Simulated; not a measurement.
# Sb4Co4, r2SCAN: a self-consistent calculation at fixed positions

Program: an electronic-structure code (development build), plane waves with its own PAW datasets. The cell is strained, with displaced atoms. It was generated, and needn't be a real material.

## Input

Lengths are in Å, energies in eV and positions fractional. Keys for the starting density, mixing and convergence are left out.

```yaml
crystal:
  lattice:
    - [4.044103, 0.001977, -5.306309]
    - [-1.978756, 3.268715, 0.031356]
    - [3.817556, -0.032788, 5.135479]
  atoms:
    - { symbol: Sb, position: [0.037427, 0.670985, 0.287346] }
    - { symbol: Sb, position: [0.532614, 0.671711, 0.792865] }
    - { symbol: Sb, position: [0.482876, 0.350726, 0.22298] }
    - { symbol: Sb, position: [0.969643, 0.353549, 0.730945] }
    - { symbol: Co, position: [0.992362, 0.966836, 0.00942] }
    - { symbol: Co, position: [0.492939, 0.984487, 0.510419] }
    - { symbol: Co, position: [0.255805, 0.037244, 0.757186] }
    - { symbol: Co, position: [0.769875, 0.990678, 0.262214] }
kpoints:
  mp_grid: { grid: [3, 6, 3], shift: [0.0, 0.5, 0.5] }
magnetization:
  spin_polarized: false
scf:
  occupations: { method: cold, width: 0.0212 }
  lower_state_search: "off"
hamiltonian:
  pseudopotentials: { kind: paw }
  xc: r2scan
basis:
  ecutwfc: 500
```

## Result

- Free energy: -46522.2596 eV per cell, -5815.2825 eV per atom (its zero depends on the PAW datasets)
- Energy extrapolated to zero smearing: -46522.2598 eV per cell
- Valence electrons: 128
- k-points at the start of the run: 27
- Spin: not polarised

Electrons near each atom are the smooth valence density's integral over a sphere (radii in Å: Sb 1.40, Co 1.39). The spheres may overlap, only waves up to 11 Å⁻¹ are summed, and the values aren't ionic charges.

| Atom | Electrons |
|---|---|
| Sb 1 | 13.38 |
| Sb 2 | 13.34 |
| Sb 3 | 13.28 |
| Sb 4 | 13.31 |
| Co 5 | 17.12 |
| Co 6 | 17.02 |
| Co 7 | 17.07 |
| Co 8 | 17.09 |

Long-wave Fourier components of the smooth valence density, as the integral over the cell of the density times exp(-iG·r), in electrons:

| h k l | d, Å | Re | Im |
|---|---|---|---|
| 1 0 0 | 5.748 | 1.13 | 0.61 |
| 0 0 1 | 5.539 | 0.56 | 0.11 |
| 1 0 -1 | 5.217 | -0.83 | 3.96 |
| 1 -1 0 | 3.602 | 4.11 | -1.94 |
| 0 1 -1 | 3.568 | -5.20 | 1.53 |
| 1 -1 1 | 3.377 | 30.0 | -5.60 |
| 1 0 1 | 3.353 | 38.7 | -2.92 |
| 0 1 0 | 3.261 | 31.7 | 3.27 |
| 2 0 -1 | 3.140 | 0.96 | 0.34 |
| 1 0 -2 | 3.037 | -0.79 | -0.91 |
| 2 -1 0 | 2.880 | -26.8 | 0.14 |
| 2 0 0 | 2.874 | 32.0 | 4.03 |
| 0 1 -2 | 2.792 | 26.7 | 6.81 |
| 1 1 -1 | 2.774 | -28.1 | 10.5 |

This state isn't known to be the ground state. Spin polarisation was switched off, and a magnetic state may lie much lower.
